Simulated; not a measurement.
# MnAl15N16, PBE +U: a self-consistent calculation at fixed positions

Program: an electronic-structure code (development build), plane waves with its own PAW datasets. The cell is a crystal's, with a point defect. It was generated, and needn't be a real material.

## Input

Lengths are in Å, energies in eV and positions fractional. Keys for the starting density, mixing and convergence are left out.

```yaml
crystal:
  lattice:
    - [6.19884647, 0.0, 0.0]
    - [-3.09942323, 5.36835851, 0.0]
    - [0.0, 0.0, 10.01113704]
  atoms:
    - { symbol: Mn, position: [0.166666667, 0.833333333, 0.0], spin: 4.0 }
    - { symbol: Al, position: [0.166666667, 0.833333333, 0.5] }
    - { symbol: Al, position: [0.166666667, 0.333333333, 0.0] }
    - { symbol: Al, position: [0.166666667, 0.333333333, 0.5] }
    - { symbol: Al, position: [0.666666667, 0.833333333, 0.0] }
    - { symbol: Al, position: [0.666666667, 0.833333333, 0.5] }
    - { symbol: Al, position: [0.666666667, 0.333333333, 0.0] }
    - { symbol: Al, position: [0.666666667, 0.333333333, 0.5] }
    - { symbol: Al, position: [0.333333333, 0.666666667, 0.25] }
    - { symbol: Al, position: [0.333333333, 0.666666667, 0.75] }
    - { symbol: Al, position: [0.333333333, 0.166666667, 0.25] }
    - { symbol: Al, position: [0.333333333, 0.166666667, 0.75] }
    - { symbol: Al, position: [0.833333333, 0.666666667, 0.25] }
    - { symbol: Al, position: [0.833333333, 0.666666667, 0.75] }
    - { symbol: Al, position: [0.833333333, 0.166666667, 0.25] }
    - { symbol: Al, position: [0.833333333, 0.166666667, 0.75] }
    - { symbol: "N", position: [0.166666667, 0.833333333, 0.1895] }
    - { symbol: "N", position: [0.166666667, 0.833333333, 0.6895] }
    - { symbol: "N", position: [0.166666667, 0.333333333, 0.1895] }
    - { symbol: "N", position: [0.166666667, 0.333333333, 0.6895] }
    - { symbol: "N", position: [0.666666667, 0.833333333, 0.1895] }
    - { symbol: "N", position: [0.666666667, 0.833333333, 0.6895] }
    - { symbol: "N", position: [0.666666667, 0.333333333, 0.1895] }
    - { symbol: "N", position: [0.666666667, 0.333333333, 0.6895] }
    - { symbol: "N", position: [0.333333333, 0.666666667, 0.4395] }
    - { symbol: "N", position: [0.333333333, 0.666666667, 0.9395] }
    - { symbol: "N", position: [0.333333333, 0.166666667, 0.4395] }
    - { symbol: "N", position: [0.333333333, 0.166666667, 0.9395] }
    - { symbol: "N", position: [0.833333333, 0.666666667, 0.4395] }
    - { symbol: "N", position: [0.833333333, 0.666666667, 0.9395] }
    - { symbol: "N", position: [0.833333333, 0.166666667, 0.4395] }
    - { symbol: "N", position: [0.833333333, 0.166666667, 0.9395] }
kpoints:
  mp_grid: { grid: [4, 4, 2], shift: [0.0, 0.0, 0.0] }
magnetization:
  spin_polarized: true
scf:
  occupations: { method: fermi_dirac, width: 0.0237 }
hamiltonian:
  pseudopotentials: { kind: paw }
  xc: pbe
  hubbard:
    projectors: all-electron-ortho-atomic
    sites: [{ species: Mn, l: d, u_eff: 6.64 }]
basis:
  ecutwfc: 420
```

## Result

- Free energy: -18142.2367 eV per cell, -566.9449 eV per atom (its zero depends on the PAW datasets)
- Energy extrapolated to zero smearing: -18142.2301 eV per cell
- Valence electrons: 140
- k-points at the start of the run: 8
- Spin: collinear
- Total spin moment of the cell: about 4.0 μB

Electrons near each atom are the smooth valence density's integral over a sphere (radii in Å: Mn 1.40, Al 1.40, N 1.02). The spheres may overlap, only waves up to 11 Å⁻¹ are summed, and the values aren't ionic charges. The spin moments are the program's own, from other spheres that don't overlap.

| Atom | Electrons | Spin moment, μB |
|---|---|---|
| Mn 1 | 15.44 | 3.49 |
| Al 2 | 3.46 | 0.00 |
| Al 3 | 3.46 | 0.01 |
| Al 4 | 3.46 | 0.00 |
| Al 5 | 3.46 | 0.01 |
| Al 6 | 3.46 | 0.00 |
| Al 7 | 3.46 | 0.01 |
| Al 8 | 3.46 | 0.00 |
| Al 9 | 3.46 | 0.00 |
| Al 10 | 3.46 | 0.00 |
| Al 11 | 3.46 | 0.00 |
| Al 12 | 3.46 | 0.00 |
| Al 13 | 3.46 | 0.00 |
| Al 14 | 3.46 | 0.00 |
| Al 15 | 3.46 | 0.00 |
| Al 16 | 3.46 | 0.00 |
| N 17 | 5.18 | -0.06 |
| N 18 | 5.18 | 0.00 |
| N 19 | 5.18 | 0.00 |
| N 20 | 5.18 | 0.00 |
| N 21 | 5.18 | 0.00 |
| N 22 | 5.18 | 0.00 |
| N 23 | 5.18 | 0.00 |
| N 24 | 5.18 | 0.00 |
| N 25 | 5.18 | 0.00 |
| N 26 | 5.17 | -0.10 |
| N 27 | 5.18 | 0.00 |
| N 28 | 5.17 | -0.10 |
| N 29 | 5.18 | 0.00 |
| N 30 | 5.17 | -0.10 |
| N 31 | 5.18 | 0.00 |
| N 32 | 5.18 | 0.00 |

Eigenvalues of the Hubbard occupation matrices (spin up; spin down):

- Mn 1 3d: 0.90 0.90 0.92 0.99 0.99; 0.05 0.05 0.13 0.13 0.14

Long-wave Fourier components of the smooth valence density, as its integral over the cell times exp(-iG·r), in electrons:

| h k l | d, Å | Re | Im |
|---|---|---|---|
| 0 0 1 | 10.011 | 11.8 | -0.01 |
| 0 1 0 | 5.368 | 5.63 | 9.75 |
| 1 0 0 | 5.368 | 5.63 | -9.75 |
| 1 -1 0 | 5.368 | -5.63 | -9.75 |
| 0 0 2 | 5.006 | 11.1 | -0.02 |
| 0 1 1 | 4.731 | 5.53 | 9.57 |
| 0 1 -1 | 4.731 | 5.53 | 9.58 |
| 1 0 1 | 4.731 | 5.53 | -9.58 |
| 1 0 -1 | 4.731 | 5.53 | -9.57 |
| 1 -1 1 | 4.731 | -5.53 | -9.57 |
| 1 -1 -1 | 4.731 | -5.53 | -9.58 |
| 0 1 2 | 3.661 | 5.25 | 9.06 |
| 0 1 -2 | 3.661 | 5.24 | 9.07 |
| 1 0 2 | 3.661 | 5.24 | -9.07 |

This state isn't known to be the ground state.
